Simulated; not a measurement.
# Li2CuO2, PBE +U: a self-consistent calculation at fixed positions

Program: an electronic-structure code (development build), plane waves with its own PAW datasets. The cell is strained, with displaced atoms. It was generated, and needn't be a real material.

## Input

Lengths are in Å, energies in eV and positions fractional. Keys for the starting density, mixing and convergence are left out.

```yaml
crystal:
  lattice:
    - [-0.077712, 2.850318, 0.013787]
    - [3.554191, -0.099292, -0.018669]
    - [1.762193, 1.352913, -4.924661]
  atoms:
    - { symbol: Li, position: [0.363773, 0.789486, 0.384439], spin: 0.0 }
    - { symbol: Li, position: [0.641133, 0.181184, 0.597929], spin: 0.0 }
    - { symbol: Cu, position: [0.105903, 0.530512, 0.976095], spin: 1.0 }
    - { symbol: O, position: [0.44089, 0.357503, 0.287007], spin: 0.0 }
    - { symbol: O, position: [0.625496, 0.606028, 0.73029], spin: 0.0 }
kpoints:
  mp_grid: { grid: [7, 5, 4], shift: [0.0, 0.0, 0.0] }
magnetization:
  spin_polarized: true
scf:
  occupations: { method: methfessel_paxton, width: 0.071 }
hamiltonian:
  pseudopotentials: { kind: paw }
  xc: pbe
  hubbard:
    projectors: all-electron-ortho-atomic
    sites: [{ species: Cu, l: d, u_eff: 4.37 }]
basis:
  ecutwfc: 420
```

## Result

- Free energy: -8169.7116 eV per cell, -1633.9423 eV per atom (its zero depends on the PAW datasets)
- Energy extrapolated to zero smearing: -8169.7116 eV per cell
- Valence electrons: 37
- k-points at the start of the run: 71
- Spin: collinear
- Total spin moment of the cell: about 1.0 μB

Electrons near each atom are the smooth valence density's integral over a sphere (radii in Å: Li 1.40, Cu 1.40, O 0.95). The spheres may overlap, only waves up to 11 Å⁻¹ are summed, and the values aren't ionic charges. The spin moments are the program's own, from other spheres that don't overlap.

| Atom | Electrons | Spin moment, μB |
|---|---|---|
| Li 1 | 3.84 | 0.00 |
| Li 2 | 4.01 | 0.01 |
| Cu 3 | 19.31 | 0.54 |
| O 4 | 5.67 | 0.17 |
| O 5 | 5.79 | 0.18 |

Eigenvalues of the Hubbard occupation matrices (spin up; spin down):

- Cu 3 3d: 0.97 0.99 1.00 1.00 1.00; 0.47 0.97 0.99 1.00 1.00

Long-wave Fourier components of the smooth valence density, as its integral over the cell times exp(-iG·r), in electrons:

| h k l | d, Å | Re | Im |
|---|---|---|---|
| 0 0 1 | 4.922 | 11.0 | 2.39 |
| 0 1 1 | 3.350 | -19.3 | 0.51 |
| 0 1 0 | 3.329 | -20.3 | 2.18 |
| 1 0 0 | 2.741 | 1.55 | -7.04 |
| 1 0 1 | 2.728 | 8.96 | -5.95 |
| 0 0 2 | 2.461 | 6.07 | 4.78 |
| 0 1 2 | 2.421 | -8.67 | -1.95 |
| 0 1 -1 | 2.398 | -8.82 | 5.25 |
| 1 -1 0 | 2.283 | -7.54 | 3.82 |
| 1 1 1 | 2.164 | -5.99 | 6.54 |
| 1 0 -1 | 2.160 | 16.0 | -9.73 |
| 1 0 2 | 2.141 | 19.2 | -6.13 |
| 1 -1 -1 | 2.082 | -7.86 | 6.55 |
| 1 -1 1 | 2.061 | -10.3 | 4.42 |

This state isn't known to be the ground state.
